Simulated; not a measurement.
# Sc3Zr2Te7, r2SCAN: a self-consistent calculation at fixed positions

Program: an electronic-structure code (development build), plane waves with its own PAW datasets. The cell is a known structure type with other elements put in, at an estimated volume. It was generated, and needn't be a real material.

## Input

Lengths are in Å, energies in eV and positions fractional. Keys for the starting density, mixing and convergence are left out.

```yaml
crystal:
  lattice:
    - [0.0, 5.257187, 0.0]
    - [5.257187, 0.0, 0.0]
    - [2.628593, 2.628593, -13.411437]
  atoms:
    - { symbol: Sc, position: [0.0, 0.0, 0.0] }
    - { symbol: Sc, position: [0.1818, 0.1818, 0.6364] }
    - { symbol: Sc, position: [0.8182, 0.8182, 0.3636] }
    - { symbol: Zr, position: [0.40042, 0.40042, 0.19916] }
    - { symbol: Zr, position: [0.59958, 0.59958, 0.80084] }
    - { symbol: Te, position: [0.9048, 0.4048, 0.1904] }
    - { symbol: Te, position: [0.4048, 0.9048, 0.1904] }
    - { symbol: Te, position: [0.0952, 0.5952, 0.8096] }
    - { symbol: Te, position: [0.5952, 0.0952, 0.8096] }
    - { symbol: Te, position: [0.3023, 0.3023, 0.3954] }
    - { symbol: Te, position: [0.6977, 0.6977, 0.6046] }
    - { symbol: Te, position: [0.5, 0.5, 0.0] }
kpoints:
  mp_grid: { grid: [4, 4, 2], shift: [0.5, 0.5, 0.5] }
magnetization:
  spin_polarized: false
scf:
  occupations: { method: fermi_dirac, width: 0.121 }
  lower_state_search: "off"
hamiltonian:
  pseudopotentials: { kind: paw }
  xc: r2scan
basis:
  ecutwfc: 500
```

## Result

- Free energy: -63778.6339 eV per cell, -5314.8862 eV per atom (its zero depends on the PAW datasets)
- Energy extrapolated to zero smearing: -63778.3416 eV per cell
- Valence electrons: 169
- k-points at the start of the run: 10
- Spin: not polarised

Electrons near each atom are the smooth valence density's integral over a sphere (radii in Å: Sc 1.40, Zr 1.40, Te 1.40). The spheres may overlap, only waves up to 11 Å⁻¹ are summed, and the values aren't ionic charges.

| Atom | Electrons |
|---|---|
| Sc 1 | 9.10 |
| Sc 2 | 9.10 |
| Sc 3 | 9.10 |
| Zr 4 | 10.46 |
| Zr 5 | 10.46 |
| Te 6 | 14.36 |
| Te 7 | 14.36 |
| Te 8 | 14.36 |
| Te 9 | 14.36 |
| Te 10 | 14.19 |
| Te 11 | 14.19 |
| Te 12 | 14.33 |

Long-wave Fourier components of the smooth valence density, as its integral over the cell times exp(-iG·r), in electrons:

| h k l | d, Å | Re | Im |
|---|---|---|---|
| 0 0 1 | 13.411 | 17.6 | 0.00 |
| 0 0 2 | 6.706 | -29.7 | 0.00 |
| 0 1 1 | 5.159 | -20.7 | 0.00 |
| 1 0 1 | 5.159 | -20.7 | 0.00 |
| 0 1 0 | 5.159 | -20.7 | 0.00 |
| 1 0 0 | 5.159 | -20.7 | 0.00 |
| 0 1 2 | 4.532 | 5.98 | 0.00 |
| 1 0 2 | 4.532 | 5.98 | 0.00 |
| 0 1 -1 | 4.532 | 5.98 | 0.00 |
| 1 0 -1 | 4.532 | 5.98 | 0.00 |
| 0 0 3 | 4.471 | -14.9 | 0.00 |
| 0 1 3 | 3.755 | 0.69 | 0.00 |
| 0 1 -2 | 3.755 | 0.69 | 0.00 |
| 1 0 3 | 3.755 | 0.69 | 0.00 |

This state isn't known to be the ground state.
